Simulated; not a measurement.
# Y2Ru4Si4, PBE: a self-consistent calculation at fixed positions

Program: an electronic-structure code (development build), plane waves with its own PAW datasets. The cell is strained, with displaced atoms. It was generated, and needn't be a real material.

## Input

Lengths are in Å, energies in eV and positions fractional. Keys for the starting density, mixing and convergence are left out.

```yaml
crystal:
  lattice:
    - [-2.082455, 6.234982, 4.763733]
    - [4.135313, -0.005195, -0.006106]
    - [2.072065, 2.059635, -4.743825]
  atoms:
    - { symbol: "Y", position: [0.984705, 0.967087, 0.994351] }
    - { symbol: "Y", position: [0.501619, 0.0333, 0.490993] }
    - { symbol: Ru, position: [0.363362, 0.222641, 0.857797] }
    - { symbol: Ru, position: [0.872724, 0.240844, 0.379957] }
    - { symbol: Ru, position: [0.132313, 0.744822, 0.628943] }
    - { symbol: Ru, position: [0.63421, 0.734854, 0.137059] }
    - { symbol: Si, position: [0.202713, 0.381142, 0.420587] }
    - { symbol: Si, position: [0.697306, 0.369056, 0.932732] }
    - { symbol: Si, position: [0.330437, 0.602378, 0.061507] }
    - { symbol: Si, position: [0.799716, 0.621873, 0.554482] }
kpoints:
  mp_grid: { grid: [3, 5, 4], shift: [0.5, 0.0, 0.5] }
magnetization:
  spin_polarized: false
scf:
  occupations: { method: fermi_dirac }
  lower_state_search: "off"
hamiltonian:
  pseudopotentials: { kind: paw }
  xc: pbe
basis:
  ecutwfc: 420
```

## Result

- Free energy: -33763.2399 eV per cell, -3376.3240 eV per atom (its zero depends on the PAW datasets)
- Energy extrapolated to zero smearing: -33763.1399 eV per cell
- Valence electrons: 102
- k-points at the start of the run: 30
- Spin: not polarised

Electrons near each atom are the smooth valence density's integral over a sphere (radii in Å: Y 1.40, Ru 1.40, Si 1.40). The spheres may overlap, only waves up to 11 Å⁻¹ are summed, and the values aren't ionic charges.

| Atom | Electrons |
|---|---|
| Y 1 | 8.88 |
| Y 2 | 8.92 |
| Ru 3 | 15.48 |
| Ru 4 | 15.44 |
| Ru 5 | 15.35 |
| Ru 6 | 15.59 |
| Si 7 | 3.94 |
| Si 8 | 3.95 |
| Si 9 | 4.14 |
| Si 10 | 4.18 |

Long-wave Fourier components of the smooth valence density, as its integral over the cell times exp(-iG·r), in electrons:

| h k l | d, Å | Re | Im |
|---|---|---|---|
| 1 0 0 | 7.614 | 0.03 | 0.77 |
| 0 0 1 | 5.019 | -1.83 | 0.34 |
| 1 0 -1 | 4.746 | -35.8 | -0.20 |
| 2 0 0 | 3.807 | 3.27 | 1.64 |
| 1 -1 -1 | 3.795 | 6.97 | 0.88 |
| 1 0 1 | 3.794 | 12.4 | 1.26 |
| 0 1 0 | 3.787 | 8.77 | -0.12 |
| 1 -1 0 | 3.633 | 0.61 | -2.87 |
| 0 1 1 | 3.629 | 1.37 | 4.88 |
| 2 0 -1 | 3.458 | 0.62 | 1.75 |
| 2 -1 -1 | 3.204 | 1.07 | -0.36 |
| 1 1 0 | 3.192 | -0.69 | 1.15 |
| 2 -1 0 | 2.932 | -23.5 | 4.02 |
| 1 1 1 | 2.925 | -23.3 | -1.92 |

This state isn't known to be the ground state.
